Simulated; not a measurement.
# Tb2Si6Re2, PBE: a self-consistent calculation at fixed positions

Program: an electronic-structure code (development build), plane waves with its own PAW datasets. The cell is a known structure type with other elements put in, at an estimated volume. It was generated, and needn't be a real material.

## Input

Lengths are in Å, energies in eV and positions fractional. Keys for the starting density, mixing and convergence are left out.

```yaml
crystal:
  lattice:
    - [5.87783427, 0.0, 0.0]
    - [-2.93891664, 5.09035755, 0.0]
    - [0.0, 0.0, 5.89171046]
  atoms:
    - { symbol: Tb, position: [0.3333, 0.6667, 0.25], spin: 6.0 }
    - { symbol: Tb, position: [0.6666, 0.3333, 0.75], spin: -6.0 }
    - { symbol: Si, position: [0.774, 0.548, 0.25], spin: 0.0 }
    - { symbol: Si, position: [0.226, 0.774, 0.75], spin: 0.0 }
    - { symbol: Si, position: [0.452, 0.226, 0.25], spin: 0.0 }
    - { symbol: Si, position: [0.226, 0.452, 0.75], spin: 0.0 }
    - { symbol: Si, position: [0.774, 0.226, 0.25], spin: 0.0 }
    - { symbol: Si, position: [0.548, 0.774, 0.75], spin: 0.0 }
    - { symbol: Re, position: [0.0, 0.0, 0.0], spin: 2.0 }
    - { symbol: Re, position: [0.0, 0.0, 0.5], spin: -2.0 }
kpoints:
  mp_grid: { grid: [4, 4, 3], shift: [0.0, 0.0, 0.5] }
magnetization:
  spin_polarized: true
scf:
  occupations: { method: fermi_dirac, width: 0.0406 }
hamiltonian:
  pseudopotentials: { kind: paw }
  xc: pbe
basis:
  ecutwfc: 420
```

## Result

- Free energy: -45431.9122 eV per cell, -4543.1912 eV per atom (its zero depends on the PAW datasets)
- Energy extrapolated to zero smearing: -45431.8776 eV per cell
- Valence electrons: 92
- k-points at the start of the run: 26
- Spin: collinear
- Total spin moment of the cell: about 0.0 μB

Electrons near each atom are the smooth valence density's integral over a sphere (radii in Å: Tb 1.40, Si 1.40, Re 1.40). The spheres may overlap, only waves up to 11 Å⁻¹ are summed, and the values aren't ionic charges. The spin moments are the program's own, from other spheres that don't overlap.

| Atom | Electrons | Spin moment, μB |
|---|---|---|
| Tb 1 | 16.78 | 5.76 |
| Tb 2 | 16.78 | -5.76 |
| Si 3 | 4.40 | 0.00 |
| Si 4 | 4.40 | 0.00 |
| Si 5 | 4.40 | 0.00 |
| Si 6 | 4.40 | 0.00 |
| Si 7 | 4.40 | 0.00 |
| Si 8 | 4.40 | 0.00 |
| Re 9 | 13.40 | 0.00 |
| Re 10 | 13.40 | 0.00 |

Long-wave Fourier components of the smooth valence density, as its integral over the cell times exp(-iG·r), in electrons:

| h k l | d, Å | Re | Im |
|---|---|---|---|
| 0 1 0 | 5.090 | 5.06 | 0.00 |
| 1 0 0 | 5.090 | 5.05 | -0.01 |
| 1 -1 0 | 5.090 | 5.05 | -0.01 |
| 0 1 1 | 3.852 | 17.0 | 0.00 |
| 0 1 -1 | 3.852 | -17.0 | 0.00 |
| 1 0 1 | 3.852 | -17.0 | -0.01 |
| 1 0 -1 | 3.852 | 17.0 | 0.01 |
| 1 -1 1 | 3.852 | 17.0 | 0.01 |
| 1 -1 -1 | 3.852 | -17.0 | -0.01 |
| 0 0 2 | 2.946 | -13.1 | 0.00 |
| 1 1 0 | 2.939 | 39.1 | 0.01 |
| 1 -2 0 | 2.939 | 39.1 | 0.01 |
| 2 -1 0 | 2.939 | 39.1 | 0.01 |
| 0 1 2 | 2.550 | 24.5 | 0.00 |

This state isn't known to be the ground state. An open f shell has many self-consistent states, and a run often ends in a higher one.
